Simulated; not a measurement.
# O6Li6Te, r2SCAN: a self-consistent calculation at fixed positions

Program: an electronic-structure code (development build), plane waves with its own PAW datasets. The cell matches entry 1536623 of the Crystallography Open Database, at 0.966 times its volume per atom.

## Input

Lengths are in Å, energies in eV and positions fractional. Keys for the starting density, mixing and convergence are left out.

```yaml
crystal:
  lattice:
    - [3.91485487, 2.26024429, 2.29503356]
    - [-3.91485487, 2.26024429, 2.29503356]
    - [0.0, -4.52048859, 2.29503356]
  atoms:
    - { symbol: O, position: [0.9366, 0.2212, 0.3198] }
    - { symbol: O, position: [0.3198, 0.9366, 0.2212] }
    - { symbol: O, position: [0.2212, 0.3198, 0.9366] }
    - { symbol: O, position: [0.0634, 0.7788, 0.6802] }
    - { symbol: O, position: [0.6802, 0.0634, 0.7788] }
    - { symbol: O, position: [0.7788, 0.6802, 0.0634] }
    - { symbol: Li, position: [0.5912, 0.2941, 0.0876] }
    - { symbol: Li, position: [0.0876, 0.5912, 0.2941] }
    - { symbol: Li, position: [0.2941, 0.0876, 0.5912] }
    - { symbol: Li, position: [0.4088, 0.7059, 0.9124] }
    - { symbol: Li, position: [0.9124, 0.4088, 0.7059] }
    - { symbol: Li, position: [0.7059, 0.9124, 0.4088] }
    - { symbol: Te, position: [0.0, 0.0, 0.0] }
kpoints:
  mp_grid: { grid: [4, 4, 4], shift: [0.5, 0.5, 0.5] }
magnetization:
  spin_polarized: false
scf:
  occupations: { method: fermi_dirac, width: 0.1457 }
  lower_state_search: "off"
hamiltonian:
  pseudopotentials: { kind: paw }
  xc: r2scan
basis:
  ecutwfc: 500
```

## Result

- Free energy: -11646.9475 eV per cell, -895.9190 eV per atom (its zero depends on the PAW datasets)
- Energy extrapolated to zero smearing: -11646.9475 eV per cell
- Valence electrons: 70
- k-points at the start of the run: 12
- Spin: not polarised

Electrons near each atom are the smooth valence density's integral over a sphere (radii in Å: O 0.95, Li 1.40, Te 1.40). The spheres may overlap, only waves up to 11 Å⁻¹ are summed, and the values aren't ionic charges.

| Atom | Electrons |
|---|---|
| O 1 | 5.84 |
| O 2 | 5.84 |
| O 3 | 5.84 |
| O 4 | 5.84 |
| O 5 | 5.84 |
| O 6 | 5.84 |
| Li 7 | 3.68 |
| Li 8 | 3.68 |
| Li 9 | 3.68 |
| Li 10 | 3.68 |
| Li 11 | 3.68 |
| Li 12 | 3.68 |
| Te 13 | 15.61 |

Long-wave Fourier components of the smooth valence density, as its integral over the cell times exp(-iG·r), in electrons:

| h k l | d, Å | Re | Im |
|---|---|---|---|
| 0 0 1 | 4.831 | 18.6 | 0.00 |
| 0 1 0 | 4.831 | 18.6 | 0.00 |
| 1 0 0 | 4.831 | 18.6 | 0.00 |
| 0 1 -1 | 3.915 | 4.97 | 0.00 |
| 1 0 -1 | 3.915 | 4.97 | 0.00 |
| 1 -1 0 | 3.915 | 4.97 | 0.00 |
| 0 1 1 | 3.070 | 3.26 | 0.00 |
| 1 0 1 | 3.070 | 3.26 | 0.00 |
| 1 1 0 | 3.070 | 3.26 | 0.00 |
| 1 1 -1 | 3.042 | 15.0 | 0.00 |
| 1 -1 1 | 3.042 | 15.0 | 0.00 |
| 1 -1 -1 | 3.042 | 15.0 | 0.00 |
| 0 0 2 | 2.416 | 0.72 | 0.00 |
| 0 2 0 | 2.416 | 0.72 | 0.00 |

This state isn't known to be the ground state.
